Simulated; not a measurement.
# Br8AuHg2Rb2, r2SCAN: a self-consistent calculation at fixed positions

Program: an electronic-structure code (development build), plane waves with its own PAW datasets. The cell is a known structure type with other elements put in, then strained and with its atoms displaced. It was generated, and needn't be a real material.

## Input

Lengths are in Å, energies in eV and positions fractional. Keys for the starting density, mixing and convergence are left out.

```yaml
crystal:
  lattice:
    - [5.94937, 3.578021, -0.002614]
    - [5.952167, -3.582692, -0.004301]
    - [3.439446, -0.003643, -9.587696]
  atoms:
    - { symbol: Br, position: [0.932674, 0.904812, 0.69342] }
    - { symbol: Br, position: [0.086267, 0.091288, 0.296817] }
    - { symbol: Au, position: [0.992755, 0.993115, 0.004717] }
    - { symbol: Br, position: [0.346037, 0.349331, 0.501111] }
    - { symbol: Br, position: [0.669001, 0.655916, 0.504293] }
    - { symbol: Br, position: [0.885206, 0.383759, 0.873225] }
    - { symbol: Br, position: [0.627628, 0.106469, 0.143616] }
    - { symbol: Br, position: [0.097137, 0.637079, 0.131765] }
    - { symbol: Br, position: [0.382344, 0.8905, 0.870881] }
    - { symbol: Hg, position: [0.148476, 0.125915, 0.597613] }
    - { symbol: Hg, position: [0.870164, 0.859908, 0.400852] }
    - { symbol: Rb, position: [0.410032, 0.415101, 0.823582] }
    - { symbol: Rb, position: [0.60683, 0.593891, 0.167856] }
kpoints:
  mp_grid: { grid: [3, 3, 2], shift: [0.5, 0.0, 0.5] }
magnetization:
  spin_polarized: false
scf:
  occupations: { method: fermi_dirac, width: 0.0153 }
  lower_state_search: "off"
hamiltonian:
  pseudopotentials: { kind: paw }
  xc: r2scan
basis:
  ecutwfc: 500
```

## Result

- Free energy: -69729.2285 eV per cell, -5363.7868 eV per atom (its zero depends on the PAW datasets)
- Energy extrapolated to zero smearing: -69729.2232 eV per cell
- Valence electrons: 133
- k-points at the start of the run: 9
- Spin: not polarised

Electrons near each atom are the smooth valence density's integral over a sphere (radii in Å: Br 1.40, Au 1.40, Hg 1.40, Rb 1.40). The spheres may overlap, only waves up to 11 Å⁻¹ are summed, and the values aren't ionic charges.

| Atom | Electrons |
|---|---|
| Br 1 | 6.10 |
| Br 2 | 6.08 |
| Au 3 | 18.07 |
| Br 4 | 6.17 |
| Br 5 | 6.25 |
| Br 6 | 6.15 |
| Br 7 | 6.21 |
| Br 8 | 6.28 |
| Br 9 | 6.15 |
| Hg 10 | 18.59 |
| Hg 11 | 18.64 |
| Rb 12 | 7.45 |
| Rb 13 | 7.46 |

Long-wave Fourier components of the smooth valence density, as its integral over the cell times exp(-iG·r), in electrons:

| h k l | d, Å | Re | Im |
|---|---|---|---|
| 0 0 1 | 9.586 | -4.78 | -0.90 |
| 0 1 0 | 6.035 | 31.9 | 2.90 |
| 1 0 0 | 6.032 | 32.2 | 0.49 |
| 1 1 1 | 5.757 | 39.5 | 0.31 |
| 1 1 0 | 5.600 | 15.0 | 1.10 |
| 0 1 1 | 5.588 | 11.5 | -0.61 |
| 1 0 1 | 5.583 | 14.7 | 0.22 |
| 0 0 2 | 4.793 | 19.1 | -1.83 |
| 0 1 -1 | 4.732 | -19.1 | 1.47 |
| 1 0 -1 | 4.732 | -20.5 | 4.29 |
| 1 1 2 | 4.462 | -11.4 | -0.13 |
| 1 1 -1 | 4.250 | 6.72 | -0.14 |
| 0 1 2 | 4.139 | 2.67 | -0.83 |
| 1 0 2 | 4.136 | 2.42 | -0.05 |

This state isn't known to be the ground state.
